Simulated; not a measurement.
# Ba2BiBrO2, r2SCAN: a self-consistent calculation at fixed positions

Program: an electronic-structure code (development build), plane waves with its own PAW datasets. The cell is a known structure type with other elements put in, at an estimated volume. It was generated, and needn't be a real material.

## Input

Lengths are in Å, energies in eV and positions fractional. Keys for the starting density, mixing and convergence are left out.

```yaml
crystal:
  lattice:
    - [4.526763, 0.0, 0.0]
    - [-2.263382, 3.920297, 0.0]
    - [-2.263382, 1.306766, 10.368582]
  atoms:
    - { symbol: Ba, position: [0.7475, 0.2525, 0.2425] }
    - { symbol: Ba, position: [0.2525, 0.7475, 0.7575] }
    - { symbol: Bi, position: [0.5, 0.5, 0.5] }
    - { symbol: Br, position: [0.0, 0.0, 0.0] }
    - { symbol: O, position: [0.439, 0.561, 0.317] }
    - { symbol: O, position: [0.561, 0.439, 0.683] }
kpoints:
  mp_grid: { grid: [5, 5, 2], shift: [0.0, 0.0, 0.0] }
magnetization:
  spin_polarized: false
scf:
  occupations: { method: cold, width: 0.0308 }
  lower_state_search: "off"
hamiltonian:
  pseudopotentials: { kind: paw }
  xc: r2scan
basis:
  ecutwfc: 500
```

## Result

- Free energy: -28274.3938 eV per cell, -4712.3990 eV per atom (its zero depends on the PAW datasets)
- Energy extrapolated to zero smearing: -28274.3932 eV per cell
- Valence electrons: 54
- k-points at the start of the run: 18
- Spin: not polarised

Electrons near each atom are the smooth valence density's integral over a sphere (radii in Å: Ba 1.40, Bi 1.40, Br 1.40, O 0.95). The spheres may overlap, only waves up to 11 Å⁻¹ are summed, and the values aren't ionic charges.

| Atom | Electrons |
|---|---|
| Ba 1 | 7.33 |
| Ba 2 | 7.33 |
| Bi 3 | 13.35 |
| Br 4 | 6.09 |
| O 5 | 5.78 |
| O 6 | 5.78 |

Long-wave Fourier components of the smooth valence density, as its integral over the cell times exp(-iG·r), in electrons:

| h k l | d, Å | Re | Im |
|---|---|---|---|
| 0 0 1 | 10.369 | -11.6 | 0.00 |
| 0 0 2 | 5.184 | -3.38 | 0.00 |
| 0 1 0 | 3.889 | -15.6 | 0.00 |
| 1 0 0 | 3.889 | -15.6 | 0.00 |
| 1 -1 -1 | 3.889 | -15.5 | 0.00 |
| 0 1 1 | 3.801 | 11.5 | 0.00 |
| 1 -1 0 | 3.801 | 11.5 | 0.00 |
| 1 0 -1 | 3.801 | 11.5 | 0.00 |
| 1 0 1 | 3.501 | 21.8 | 0.00 |
| 0 1 -1 | 3.501 | 21.8 | 0.00 |
| 1 -1 -2 | 3.501 | 21.8 | 0.00 |
| 0 0 3 | 3.456 | 2.61 | 0.00 |
| 0 1 2 | 3.317 | -2.34 | 0.00 |
| 1 0 -2 | 3.317 | -2.34 | 0.00 |

This state isn't known to be the ground state.
